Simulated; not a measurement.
# Se8Ga5Rb, BLYP: a self-consistent calculation at fixed positions

Program: an electronic-structure code (development build), plane waves with its own PAW datasets. The cell is a known structure type with other elements put in, then strained and with its atoms displaced. It was generated, and needn't be a real material.

## Input

Lengths are in Å, energies in eV and positions fractional. Keys for the starting density, mixing and convergence are left out.

```yaml
crystal:
  lattice:
    - [0.014374, 3.775695, -0.008088]
    - [9.93815, -1.850456, -0.249504]
    - [2.648209, 0.028537, -9.230737]
  atoms:
    - { symbol: Se, position: [0.927399, 0.844681, 0.676169] }
    - { symbol: Se, position: [0.037351, 0.155699, 0.343302] }
    - { symbol: Ga, position: [0.787831, 0.602655, 0.852279] }
    - { symbol: Ga, position: [0.203631, 0.400987, 0.173576] }
    - { symbol: Se, position: [0.693054, 0.332169, 0.015736] }
    - { symbol: Se, position: [0.331259, 0.663903, 0.979925] }
    - { symbol: Ga, position: [0.160269, 0.318146, 0.524791] }
    - { symbol: Ga, position: [0.868336, 0.684358, 0.487772] }
    - { symbol: Se, position: [0.549759, 0.146262, 0.691787] }
    - { symbol: Se, position: [0.466372, 0.837125, 0.324603] }
    - { symbol: Se, position: [0.225818, 0.526087, 0.64307] }
    - { symbol: Se, position: [0.759586, 0.474311, 0.329835] }
    - { symbol: Ga, position: [0.454392, 0.00479, 0.497324] }
    - { symbol: Rb, position: [0.986879, 0.99055, 0.999278] }
kpoints:
  mp_grid: { grid: [5, 2, 2], shift: [0.0, 0.0, 0.5] }
magnetization:
  spin_polarized: false
scf:
  occupations: { method: cold, width: 0.1167 }
  lower_state_search: "off"
hamiltonian:
  pseudopotentials: { kind: paw }
  xc: blyp
basis:
  ecutwfc: 420
```

## Result

- Free energy: -66091.1369 eV per cell, -4720.7955 eV per atom (its zero depends on the PAW datasets)
- Energy extrapolated to zero smearing: -66091.1364 eV per cell
- Valence electrons: 202
- k-points at the start of the run: 10
- Spin: not polarised

Electrons near each atom are the smooth valence density's integral over a sphere (radii in Å: Se 1.40, Ga 1.40, Rb 1.40). The spheres may overlap, only waves up to 11 Å⁻¹ are summed, and the values aren't ionic charges.

| Atom | Electrons |
|---|---|
| Se 1 | 15.04 |
| Se 2 | 15.12 |
| Ga 3 | 12.04 |
| Ga 4 | 11.98 |
| Se 5 | 14.96 |
| Se 6 | 15.09 |
| Ga 7 | 11.77 |
| Ga 8 | 11.85 |
| Se 9 | 14.97 |
| Se 10 | 15.01 |
| Se 11 | 15.01 |
| Se 12 | 15.02 |
| Ga 13 | 11.91 |
| Rb 14 | 7.44 |

Long-wave Fourier components of the smooth valence density, as its integral over the cell times exp(-iG·r), in electrons:

| h k l | d, Å | Re | Im |
|---|---|---|---|
| 0 1 0 | 9.490 | -20.8 | 1.12 |
| 0 0 1 | 9.160 | -29.8 | 0.29 |
| 0 1 1 | 7.877 | -34.2 | 4.61 |
| 0 1 -1 | 5.780 | -3.82 | -2.66 |
| 0 2 1 | 4.849 | 21.8 | -0.13 |
| 0 2 0 | 4.745 | 1.39 | -1.18 |
| 0 1 2 | 4.716 | -19.4 | 3.84 |
| 0 0 2 | 4.580 | 13.3 | 2.71 |
| 0 2 2 | 3.938 | 10.5 | -7.67 |
| 0 2 -1 | 3.776 | -29.5 | 1.33 |
| 0 1 -2 | 3.712 | 8.33 | -0.95 |
| 1 0 0 | 3.707 | 4.41 | 1.33 |
| 1 -1 0 | 3.699 | -7.06 | 1.60 |
| 1 0 1 | 3.514 | -12.7 | 6.94 |

This state isn't known to be the ground state.
